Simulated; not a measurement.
# Li6Sb2, PBE: a self-consistent calculation at fixed positions

Program: an electronic-structure code (development build), plane waves with its own PAW datasets. The cell is a known structure type with other elements put in, at an estimated volume. It was generated, and needn't be a real material.

## Input

Lengths are in Å, energies in eV and positions fractional. Keys for the starting density, mixing and convergence are left out.

```yaml
crystal:
  lattice:
    - [4.526862, 0.0, 0.0]
    - [-2.263431, 3.920383, 0.0]
    - [0.0, 0.0, 8.089601]
  atoms:
    - { symbol: Li, position: [0.0, 0.0, 0.25] }
    - { symbol: Li, position: [0.0, 0.0, 0.75] }
    - { symbol: Li, position: [0.3333, 0.6667, 0.5839] }
    - { symbol: Li, position: [0.6666, 0.3333, 0.0839] }
    - { symbol: Li, position: [0.3333, 0.6667, 0.9161] }
    - { symbol: Li, position: [0.6667, 0.3334, 0.4161] }
    - { symbol: Sb, position: [0.3333, 0.6667, 0.25] }
    - { symbol: Sb, position: [0.6666, 0.3333, 0.75] }
kpoints:
  mp_grid: { grid: [5, 5, 3], shift: [0.0, 0.0, 0.0] }
magnetization:
  spin_polarized: false
scf:
  occupations: { method: fermi_dirac }
  lower_state_search: "off"
hamiltonian:
  pseudopotentials: { kind: paw }
  xc: pbe
basis:
  ecutwfc: 420
```

## Result

- Free energy: -14202.0740 eV per cell, -1775.2592 eV per atom (its zero depends on the PAW datasets)
- Energy extrapolated to zero smearing: -14202.0718 eV per cell
- Valence electrons: 48
- k-points at the start of the run: 38
- Spin: not polarised

Electrons near each atom are the smooth valence density's integral over a sphere (radii in Å: Li 1.40, Sb 1.40). The spheres may overlap, only waves up to 11 Å⁻¹ are summed, and the values aren't ionic charges.

| Atom | Electrons |
|---|---|
| Li 1 | 2.88 |
| Li 2 | 2.88 |
| Li 3 | 2.71 |
| Li 4 | 2.71 |
| Li 5 | 2.71 |
| Li 6 | 2.71 |
| Sb 7 | 13.31 |
| Sb 8 | 13.31 |

Long-wave Fourier components of the smooth valence density, as its integral over the cell times exp(-iG·r), in electrons:

| h k l | d, Å | Re | Im |
|---|---|---|---|
| 0 0 2 | 4.045 | -22.3 | 0.00 |
| 0 1 0 | 3.920 | -10.9 | 0.00 |
| 1 0 0 | 3.920 | -10.9 | 0.00 |
| 1 -1 0 | 3.920 | -10.9 | 0.00 |
| 0 1 1 | 3.528 | 14.0 | 0.00 |
| 0 1 -1 | 3.528 | -14.0 | 0.00 |
| 1 0 1 | 3.528 | -14.0 | -0.01 |
| 1 0 -1 | 3.528 | 14.0 | 0.00 |
| 1 -1 1 | 3.528 | 14.0 | 0.00 |
| 1 -1 -1 | 3.528 | -14.0 | 0.00 |
| 0 1 2 | 2.815 | 3.02 | 0.00 |
| 0 1 -2 | 2.815 | 3.02 | 0.00 |
| 1 0 2 | 2.815 | 3.02 | 0.00 |
| 1 0 -2 | 2.815 | 3.02 | 0.00 |

This state isn't known to be the ground state.
